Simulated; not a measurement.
# Ba3Er4O8, PBE: a self-consistent calculation at fixed positions

Program: an electronic-structure code (development build), plane waves with its own PAW datasets. The cell is a crystal's, with a point defect. It was generated, and needn't be a real material.

## Input

Lengths are in Å, energies in eV and positions fractional. Keys for the starting density, mixing and convergence are left out.

```yaml
crystal:
  lattice:
    - [3.110737, 5.375383, 0.010356]
    - [-3.158476, 5.402945, 0.00106]
    - [0.028681, -3.58372, 8.534919]
  atoms:
    - { symbol: Ba, position: [0.01019, 0.999668, 0.000204] }
    - { symbol: Ba, position: [0.137224, 0.177676, 0.483858] }
    - { symbol: Ba, position: [0.591801, 0.557415, 0.722265] }
    - { symbol: Er, position: [0.416155, 0.432157, 0.277564] }
    - { symbol: Er, position: [0.869848, 0.862676, 0.588082] }
    - { symbol: Er, position: [0.725332, 0.730909, 0.219425] }
    - { symbol: Er, position: [0.290995, 0.324857, 0.902752] }
    - { symbol: O, position: [0.145676, 0.009735, 0.755845] }
    - { symbol: O, position: [0.560823, 0.130514, 0.731229] }
    - { symbol: O, position: [0.014283, 0.600898, 0.757605] }
    - { symbol: O, position: [0.119665, 0.539457, 0.401611] }
    - { symbol: O, position: [0.538014, 0.750948, 0.433792] }
    - { symbol: O, position: [0.051738, 0.442051, 0.11054] }
    - { symbol: O, position: [0.577148, 0.04769, 0.092446] }
    - { symbol: O, position: [0.448046, 0.622495, 0.089103] }
kpoints:
  mp_grid: { grid: [4, 4, 2], shift: [0.0, 0.5, 0.5] }
magnetization:
  spin_polarized: false
scf:
  occupations: { method: fermi_dirac }
  lower_state_search: "off"
hamiltonian:
  pseudopotentials: { kind: paw }
  xc: pbe
basis:
  ecutwfc: 420
```

## Result

- Free energy: -70752.6654 eV per cell, -4716.8444 eV per atom (its zero depends on the PAW datasets)
- Energy extrapolated to zero smearing: -70751.4988 eV per cell
- Valence electrons: 166
- k-points at the start of the run: 16
- Spin: not polarised

Electrons near each atom are the smooth valence density's integral over a sphere (radii in Å: Ba 1.40, Er 1.40, O 0.95). The spheres may overlap, only waves up to 11 Å⁻¹ are summed, and the values aren't ionic charges.

| Atom | Electrons |
|---|---|
| Ba 1 | 7.39 |
| Ba 2 | 7.40 |
| Ba 3 | 7.35 |
| Er 4 | 20.11 |
| Er 5 | 20.13 |
| Er 6 | 20.26 |
| Er 7 | 20.05 |
| O 8 | 5.61 |
| O 9 | 5.60 |
| O 10 | 5.65 |
| O 11 | 5.63 |
| O 12 | 5.60 |
| O 13 | 5.63 |
| O 14 | 5.58 |
| O 15 | 5.67 |

Long-wave Fourier components of the smooth valence density, as its integral over the cell times exp(-iG·r), in electrons:

| h k l | d, Å | Re | Im |
|---|---|---|---|
| 0 0 1 | 8.539 | 2.42 | -8.56 |
| 0 1 0 | 5.320 | -16.5 | 10.9 |
| 1 0 0 | 5.286 | -8.13 | -3.66 |
| 1 1 -1 | 5.271 | -0.58 | -5.37 |
| 0 1 -1 | 5.010 | -22.6 | -45.0 |
| 1 1 0 | 4.971 | -27.2 | 33.9 |
| 1 0 -1 | 4.968 | -19.5 | -38.7 |
| 0 0 2 | 4.269 | -18.0 | -7.09 |
| 0 1 1 | 4.143 | 4.54 | 4.10 |
| 1 0 1 | 4.135 | -2.27 | 6.11 |
| 1 1 -2 | 4.119 | 2.29 | -2.67 |
| 0 1 -2 | 3.732 | -5.87 | 12.5 |
| 1 1 1 | 3.717 | -11.8 | 1.48 |
| 1 0 -2 | 3.709 | -16.1 | -1.08 |

This state isn't known to be the ground state.
